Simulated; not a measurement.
# Te4V2, PBEsol: a self-consistent calculation at fixed positions

Program: an electronic-structure code (development build), plane waves with its own PAW datasets. The cell is a crystal's, with a point defect. It was generated, and needn't be a real material.

## Input

Lengths are in Å, energies in eV and positions fractional. Keys for the starting density, mixing and convergence are left out.

```yaml
crystal:
  lattice:
    - [1.814424, 3.033882, -0.038444]
    - [-1.762267, 3.003769, -0.021484]
    - [-0.067361, -0.137421, 13.637197]
  atoms:
    - { symbol: Te, position: [0.298183, 0.397866, 0.255504] }
    - { symbol: V, position: [0.718964, 0.594422, 0.741236] }
    - { symbol: Te, position: [0.28038, 0.396563, 0.631133] }
    - { symbol: Te, position: [0.655368, 0.648171, 0.127137] }
    - { symbol: V, position: [0.302482, 0.388534, 0.875557] }
    - { symbol: Te, position: [0.652406, 0.705771, 0.36891] }
kpoints:
  mp_grid: { grid: [6, 6, 2], shift: [0.5, 0.0, 0.0] }
magnetization:
  spin_polarized: false
scf:
  occupations: { method: methfessel_paxton, width: 0.092 }
  lower_state_search: "off"
hamiltonian:
  pseudopotentials: { kind: paw }
  xc: pbesol
basis:
  ecutwfc: 420
```

## Result

- Free energy: -33368.0677 eV per cell, -5561.3446 eV per atom (its zero depends on the PAW datasets)
- Energy extrapolated to zero smearing: -33368.0685 eV per cell
- Valence electrons: 90
- k-points at the start of the run: 36
- Spin: not polarised

Electrons near each atom are the smooth valence density's integral over a sphere (radii in Å: Te 1.40, V 1.40). The spheres may overlap, only waves up to 11 Å⁻¹ are summed, and the values aren't ionic charges.

| Atom | Electrons |
|---|---|
| Te 1 | 14.72 |
| V 2 | 12.43 |
| Te 3 | 14.35 |
| Te 4 | 14.34 |
| V 5 | 11.69 |
| Te 6 | 14.50 |

Long-wave Fourier components of the smooth valence density, as the integral over the cell of the density times exp(-iG·r), in electrons:

| h k l | d, Å | Re | Im |
|---|---|---|---|
| 0 0 1 | 13.635 | -2.51 | -4.98 |
| 0 0 2 | 6.817 | -28.2 | -2.79 |
| 0 0 3 | 4.545 | 5.81 | 0.80 |
| 0 0 4 | 3.409 | -20.9 | 1.04 |
| 1 0 0 | 3.100 | -20.0 | -2.28 |
| 0 1 0 | 3.054 | -37.0 | 4.70 |
| 1 0 -1 | 3.035 | -6.91 | -4.95 |
| 1 1 0 | 3.018 | -22.6 | 0.97 |
| 1 0 1 | 3.011 | 5.93 | 6.62 |
| 0 1 -1 | 2.982 | -10.5 | 2.70 |
| 0 1 1 | 2.979 | 8.79 | -4.38 |
| 1 1 -1 | 2.959 | 9.56 | -2.63 |
| 1 1 1 | 2.934 | -3.88 | -0.13 |
| 1 0 -2 | 2.841 | 4.53 | 1.64 |

This state isn't known to be the ground state.
